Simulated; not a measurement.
# AlSi, r2SCAN: a self-consistent calculation at fixed positions

Program: an electronic-structure code (development build), plane waves with its own PAW datasets. The cell is a known structure type with other elements put in, at an estimated volume, with no exact symmetry. It was generated, and needn't be a real material.

## Input

Lengths are in Å, energies in eV and positions fractional. Keys for the starting density, mixing and convergence are left out.

```yaml
crystal:
  lattice:
    - [-0.0304458, 2.60296098, 2.60186319]
    - [2.56877322, 0.01352228, 2.55789511]
    - [2.61857703, 2.60879672, -0.03628154]
  atoms:
    - { symbol: Al, position: [0.463453, 0.518539, 0.519481] }
    - { symbol: Si, position: [0.950244, 0.048423, 0.001764] }
kpoints:
  mp_grid: { grid: [6, 6, 6], shift: [0.0, 0.0, 0.5] }
magnetization:
  spin_polarized: false
scf:
  occupations: { method: gaussian, width: 0.1 }
  lower_state_search: "off"
hamiltonian:
  pseudopotentials: { kind: paw }
  xc: r2scan
basis:
  ecutwfc: 500
```

## Result

- Free energy: -1178.7018 eV per cell, -589.3509 eV per atom (its zero depends on the PAW datasets)
- Energy extrapolated to zero smearing: -1178.6986 eV per cell
- Valence electrons: 7
- k-points at the start of the run: 108
- Spin: not polarised

Electrons near each atom are the smooth valence density's integral over a sphere (radii in Å: Al 1.40, Si 1.40). The spheres may overlap, only waves up to 11 Å⁻¹ are summed, and the values aren't ionic charges.

| Atom | Electrons |
|---|---|
| Al 1 | 2.13 |
| Si 2 | 3.33 |

Long-wave Fourier components of the smooth valence density, as its integral over the cell times exp(-iG·r), in electrons:

| h k l | d, Å | Re | Im |
|---|---|---|---|
| 0 0 1 | 3.040 | 0.63 | 0.07 |
| 1 0 0 | 3.031 | 0.56 | 0.24 |
| 1 1 1 | 2.984 | 0.59 | 0.00 |
| 0 1 0 | 2.963 | 0.53 | -0.28 |
| 0 1 1 | 2.608 | 0.74 | -0.23 |
| 1 0 1 | 2.599 | 0.72 | 0.19 |
| 1 1 0 | 2.597 | 0.75 | 0.03 |
| 1 0 -1 | 1.869 | -0.26 | -0.09 |
| 1 1 2 | 1.848 | -0.27 | 0.02 |
| 2 1 1 | 1.840 | -0.28 | -0.07 |
| 0 1 -1 | 1.834 | -0.27 | 0.03 |
| 1 -1 0 | 1.834 | -0.25 | -0.12 |
| 1 2 1 | 1.812 | -0.26 | 0.06 |
| 0 1 2 | 1.588 | -0.04 | 0.04 |

This state isn't known to be the ground state.
